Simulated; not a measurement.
# Ca2In4P4, Hartree-Fock: a self-consistent calculation at fixed positions

Program: an electronic-structure code (development build), plane waves with its own PAW datasets. The cell is strained, with displaced atoms. It was generated, and needn't be a real material.

## Input

Lengths are in Å, energies in eV and positions fractional. Keys for the starting density, mixing and convergence are left out.

```yaml
crystal:
  lattice:
    - [2.061147, 3.482352, 0.009586]
    - [-2.043022, 3.471888, -0.015806]
    - [0.109902, -0.015541, 17.786062]
  atoms:
    - { symbol: Ca, position: [0.012744, 0.986659, 0.492227] }
    - { symbol: Ca, position: [0.017563, 0.00063, 0.001387] }
    - { symbol: In, position: [0.678505, 0.658266, 0.328581] }
    - { symbol: In, position: [0.340707, 0.312523, 0.82702] }
    - { symbol: In, position: [0.652242, 0.669928, 0.170962] }
    - { symbol: In, position: [0.338955, 0.307618, 0.670406] }
    - { symbol: P, position: [0.298325, 0.350435, 0.392807] }
    - { symbol: P, position: [0.667728, 0.663733, 0.895805] }
    - { symbol: P, position: [0.322588, 0.347469, 0.108395] }
    - { symbol: P, position: [0.709787, 0.634788, 0.606033] }
kpoints:
  mp_grid: { grid: [3, 3, 1], shift: [0, 0, 0] }
magnetization:
  spin_polarized: false
scf:
  occupations: { method: fermi_dirac, width: 0.017 }
hamiltonian:
  pseudopotentials: { kind: paw }
  xc: hf
basis:
  ecutwfc: 420
```

## Result

The hybrid ran on the mesh above. Its free energy and density were then corrected to a 5×5×1 mesh, by adding the change that a PBE run showed between the two meshes.

- Free energy: -28733.4933 eV per cell, -2873.3493 eV per atom (its zero depends on the PAW datasets)
- Valence electrons: 92
- k-points at the start of the run: 5
- Spin: not polarised

Electrons near each atom are the smooth valence density's integral over a sphere (radii in Å: Ca 1.40, In 1.40, P 1.39). The spheres may overlap, only waves up to 11 Å⁻¹ are summed, and the values aren't ionic charges.

| Atom | Electrons |
|---|---|
| Ca 1 | 8.30 |
| Ca 2 | 8.28 |
| In 3 | 11.45 |
| In 4 | 11.40 |
| In 5 | 11.44 |
| In 6 | 11.43 |
| P 7 | 4.71 |
| P 8 | 4.63 |
| P 9 | 4.68 |
| P 10 | 4.64 |

Long-wave Fourier components of the smooth valence density, as the integral over the cell of the density times exp(-iG·r), in electrons:

| h k l | d, Å | Re | Im |
|---|---|---|---|
| 0 0 1 | 17.785 | -0.12 | -0.63 |
| 0 0 2 | 8.893 | -4.25 | 0.42 |
| 0 0 3 | 5.928 | 0.17 | -1.37 |
| 0 0 4 | 4.446 | -12.6 | 1.10 |
| 0 0 5 | 3.557 | 0.62 | -1.21 |
| 1 0 0 | 3.542 | -9.38 | -1.01 |
| 0 1 0 | 3.526 | -8.82 | -0.78 |
| 1 0 1 | 3.481 | 18.4 | -1.22 |
| 1 1 0 | 3.477 | -11.2 | -1.87 |
| 1 0 -1 | 3.468 | -21.1 | 0.36 |
| 0 1 -1 | 3.467 | -21.2 | -1.81 |
| 0 1 1 | 3.451 | 22.2 | 1.83 |
| 1 1 -1 | 3.414 | 20.7 | 1.01 |
| 1 1 1 | 3.411 | -19.0 | -2.78 |

This state isn't known to be the ground state.
